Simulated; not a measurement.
# MoCl6K2, a composed functional: a self-consistent calculation at fixed positions

Program: an electronic-structure code (development build), plane waves with its own PAW datasets. The cell matches entry 1535942 of the Crystallography Open Database, at 1.034 times its volume per atom.

## Input

Lengths are in Å, energies in eV and positions fractional. Keys for the starting density, mixing and convergence are left out.

```yaml
crystal:
  lattice:
    - [0.0, 4.98051269, 4.98051269]
    - [4.98051269, 0.0, 4.98051269]
    - [4.98051269, 4.98051269, 0.0]
  atoms:
    - { symbol: Mo, position: [0.0, 0.0, 0.0] }
    - { symbol: Cl, position: [0.765, 0.235, 0.235] }
    - { symbol: Cl, position: [0.235, 0.765, 0.235] }
    - { symbol: Cl, position: [0.235, 0.765, 0.765] }
    - { symbol: Cl, position: [0.765, 0.235, 0.765] }
    - { symbol: Cl, position: [0.235, 0.235, 0.765] }
    - { symbol: Cl, position: [0.765, 0.765, 0.235] }
    - { symbol: K, position: [0.25, 0.25, 0.25] }
    - { symbol: K, position: [0.75, 0.75, 0.75] }
kpoints:
  mp_grid: { grid: [3, 3, 3], shift: [0.0, 0.0, 0.0] }
magnetization:
  spin_polarized: false
scf:
  occupations: { method: methfessel_paxton, width: 0.0338 }
hamiltonian:
  pseudopotentials: { kind: paw }
  xc:
    exchange: { pbe: { weight: 1.0, kappa: 1.265, mu: 0.2635 } }
    correlation: pbe
basis:
  ecutwfc: 420
```

## Result

- Free energy: -14663.7149 eV per cell, -1629.3017 eV per atom (its zero depends on the PAW datasets)
- Energy extrapolated to zero smearing: -14663.7149 eV per cell
- Valence electrons: 74
- k-points at the start of the run: 4
- Spin: not polarised

Electrons near each atom are the smooth valence density's integral over a sphere (radii in Å: Mo 1.40, Cl 1.28, K 1.40). The spheres may overlap, only waves up to 11 Å⁻¹ are summed, and the values aren't ionic charges.

| Atom | Electrons |
|---|---|
| Mo 1 | 12.77 |
| Cl 2 | 6.29 |
| Cl 3 | 6.29 |
| Cl 4 | 6.29 |
| Cl 5 | 6.29 |
| Cl 6 | 6.29 |
| Cl 7 | 6.29 |
| K 8 | 7.79 |
| K 9 | 7.79 |

Long-wave Fourier components of the smooth valence density, as its integral over the cell times exp(-iG·r), in electrons:

| h k l | d, Å | Re | Im |
|---|---|---|---|
| 0 0 1 | 5.751 | 14.8 | 0.00 |
| 0 1 0 | 5.751 | 14.8 | 0.00 |
| 1 0 0 | 5.751 | 14.8 | 0.00 |
| 1 1 1 | 5.751 | 14.8 | 0.00 |
| 0 1 1 | 4.981 | 8.27 | 0.00 |
| 1 0 1 | 4.981 | 8.27 | 0.00 |
| 1 1 0 | 4.981 | 8.27 | 0.00 |
| 1 2 1 | 3.522 | 11.9 | 0.00 |
| 2 1 1 | 3.522 | 11.9 | 0.00 |
| 0 1 -1 | 3.522 | 11.9 | 0.00 |
| 1 0 -1 | 3.522 | 11.9 | 0.00 |
| 1 1 2 | 3.522 | 11.9 | 0.00 |
| 1 -1 0 | 3.522 | 11.9 | 0.00 |
| 0 1 2 | 3.003 | 6.95 | 0.00 |

This state isn't known to be the ground state.
